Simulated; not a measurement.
# Li2Mn2V2O8, RPBE: a self-consistent calculation at fixed positions

Program: an electronic-structure code (development build), plane waves with its own PAW datasets. The cell matches entry 2202307 of the Crystallography Open Database, at 0.985 times its volume per atom.

## Input

Lengths are in Å, energies in eV and positions fractional. Keys for the starting density, mixing and convergence are left out.

```yaml
crystal:
  lattice:
    - [2.867334, 4.348658, 0.0]
    - [2.867334, -4.348658, 0.0]
    - [0.0, 0.0, -6.330521]
  atoms:
    - { symbol: Li, position: [0.6637, 0.3363, 0.75] }
    - { symbol: Li, position: [0.3363, 0.6637, 0.25] }
    - { symbol: Mn, position: [0.0, 0.0, 0.0] }
    - { symbol: Mn, position: [0.0, 0.0, 0.5] }
    - { symbol: V, position: [0.35663, 0.64337, 0.75] }
    - { symbol: V, position: [0.64337, 0.35663, 0.25] }
    - { symbol: O, position: [0.72025, 0.76075, 0.75] }
    - { symbol: O, position: [0.27975, 0.23925, 0.25] }
    - { symbol: O, position: [0.76075, 0.72025, 0.25] }
    - { symbol: O, position: [0.23925, 0.27975, 0.75] }
    - { symbol: O, position: [0.246, 0.754, 0.96772] }
    - { symbol: O, position: [0.754, 0.246, 0.46772] }
    - { symbol: O, position: [0.754, 0.246, 0.03228] }
    - { symbol: O, position: [0.246, 0.754, 0.53228] }
kpoints:
  mp_grid: { grid: [4, 4, 3], shift: [0.5, 0.5, 0.0] }
magnetization:
  spin_polarized: false
scf:
  occupations: { method: fermi_dirac, width: 0.0111 }
  lower_state_search: "off"
hamiltonian:
  pseudopotentials: { kind: paw }
  xc: rpbe
basis:
  ecutwfc: 420
```

## Result

- Free energy: -18610.4475 eV per cell, -1329.3177 eV per atom (its zero depends on the PAW datasets)
- Energy extrapolated to zero smearing: -18610.4414 eV per cell
- Valence electrons: 110
- k-points at the start of the run: 12
- Spin: not polarised

Electrons near each atom are the smooth valence density's integral over a sphere (radii in Å: Li 1.40, Mn 1.40, V 1.40, O 0.95). The spheres may overlap, only waves up to 11 Å⁻¹ are summed, and the values aren't ionic charges.

| Atom | Electrons |
|---|---|
| Li 1 | 3.31 |
| Li 2 | 3.31 |
| Mn 3 | 14.24 |
| Mn 4 | 14.24 |
| V 5 | 14.86 |
| V 6 | 14.86 |
| O 7 | 5.72 |
| O 8 | 5.72 |
| O 9 | 5.72 |
| O 10 | 5.72 |
| O 11 | 5.75 |
| O 12 | 5.75 |
| O 13 | 5.75 |
| O 14 | 5.75 |

Long-wave Fourier components of the smooth valence density, as its integral over the cell times exp(-iG·r), in electrons:

| h k l | d, Å | Re | Im |
|---|---|---|---|
| 0 1 0 | 4.788 | 9.19 | 0.00 |
| 1 0 0 | 4.788 | 9.19 | 0.00 |
| 1 -1 0 | 4.349 | 17.1 | 0.00 |
| 0 1 1 | 3.819 | -15.5 | 0.00 |
| 0 1 -1 | 3.819 | 15.5 | 0.00 |
| 1 0 1 | 3.819 | 15.5 | 0.00 |
| 1 0 -1 | 3.819 | -15.5 | 0.00 |
| 1 -1 1 | 3.584 | -19.0 | 0.00 |
| 1 -1 -1 | 3.584 | 19.0 | 0.00 |
| 0 0 2 | 3.165 | -0.91 | 0.00 |
| 1 1 0 | 2.867 | 39.7 | 0.00 |
| 0 1 2 | 2.640 | 31.5 | 0.00 |
| 0 1 -2 | 2.640 | 31.5 | 0.00 |
| 1 0 2 | 2.640 | 31.5 | 0.00 |

This state isn't known to be the ground state.
